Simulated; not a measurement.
# Te2Ir2Lu7, r2SCAN: a self-consistent calculation at fixed positions

Program: an electronic-structure code (development build), plane waves with its own PAW datasets. The cell is a known structure type with other elements put in, at an estimated volume. It was generated, and needn't be a real material.

## Input

Lengths are in Å, energies in eV and positions fractional. Keys for the starting density, mixing and convergence are left out.

```yaml
crystal:
  lattice:
    - [-1.908174, 7.54191, 4.687573]
    - [3.816349, 0.0, 0.0]
    - [1.908174, 7.54191, -4.687573]
  atoms:
    - { symbol: Te, position: [0.3389, 0.3389, 0.6611] }
    - { symbol: Ir, position: [0.3048, 0.0684, 0.168] }
    - { symbol: Ir, position: [0.832, 0.0684, 0.6952] }
    - { symbol: Te, position: [0.7335, 0.2335, 0.2665] }
    - { symbol: Lu, position: [0.0855, 0.7312, 0.6231] }
    - { symbol: Lu, position: [0.3769, 0.7312, 0.9145] }
    - { symbol: Lu, position: [0.0, 0.0, 0.0] }
    - { symbol: Lu, position: [0.716, 0.5823, 0.5514] }
    - { symbol: Lu, position: [0.4486, 0.5823, 0.284] }
    - { symbol: Lu, position: [0.6907, 0.376, 0.9387] }
    - { symbol: Lu, position: [0.0613, 0.376, 0.3093] }
kpoints:
  mp_grid: { grid: [3, 5, 3], shift: [0.5, 0.0, 0.5] }
magnetization:
  spin_polarized: false
scf:
  occupations: { method: fermi_dirac }
  lower_state_search: "off"
hamiltonian:
  pseudopotentials: { kind: paw }
  xc: r2scan
basis:
  ecutwfc: 500
```

## Result

- Free energy: -141104.1574 eV per cell, -12827.6507 eV per atom (its zero depends on the PAW datasets)
- Energy extrapolated to zero smearing: -141104.0575 eV per cell
- Valence electrons: 241
- k-points at the start of the run: 16
- Spin: not polarised

Electrons near each atom are the smooth valence density's integral over a sphere (radii in Å: Te 1.40, Ir 1.40, Lu 1.40). The spheres may overlap, only waves up to 11 Å⁻¹ are summed, and the values aren't ionic charges.

| Atom | Electrons |
|---|---|
| Te 1 | 14.35 |
| Ir 2 | 16.17 |
| Ir 3 | 16.17 |
| Te 4 | 14.33 |
| Lu 5 | 22.89 |
| Lu 6 | 22.89 |
| Lu 7 | 22.74 |
| Lu 8 | 22.96 |
| Lu 9 | 22.96 |
| Lu 10 | 22.97 |
| Lu 11 | 22.97 |

Long-wave Fourier components of the smooth valence density, as its integral over the cell times exp(-iG·r), in electrons:

| h k l | d, Å | Re | Im |
|---|---|---|---|
| 0 0 1 | 7.963 | 5.98 | -1.13 |
| 1 0 0 | 7.963 | 5.98 | 1.13 |
| 1 0 1 | 7.542 | -27.6 | 0.00 |
| 1 0 -1 | 4.688 | 2.22 | -16.0 |
| 1 0 2 | 4.431 | 3.71 | 1.45 |
| 2 0 1 | 4.431 | 3.71 | -1.45 |
| 0 0 2 | 3.981 | -5.47 | -5.68 |
| 2 0 0 | 3.981 | -5.47 | 5.68 |
| 2 0 2 | 3.771 | -8.72 | 0.00 |
| 0 1 1 | 3.700 | 8.12 | 0.00 |
| 1 -1 0 | 3.700 | 8.12 | 0.00 |
| 0 1 0 | 3.535 | -28.4 | -0.03 |
| 1 -1 -1 | 3.535 | -28.4 | -0.03 |
| 0 1 2 | 3.201 | 16.2 | 3.33 |

This state isn't known to be the ground state.
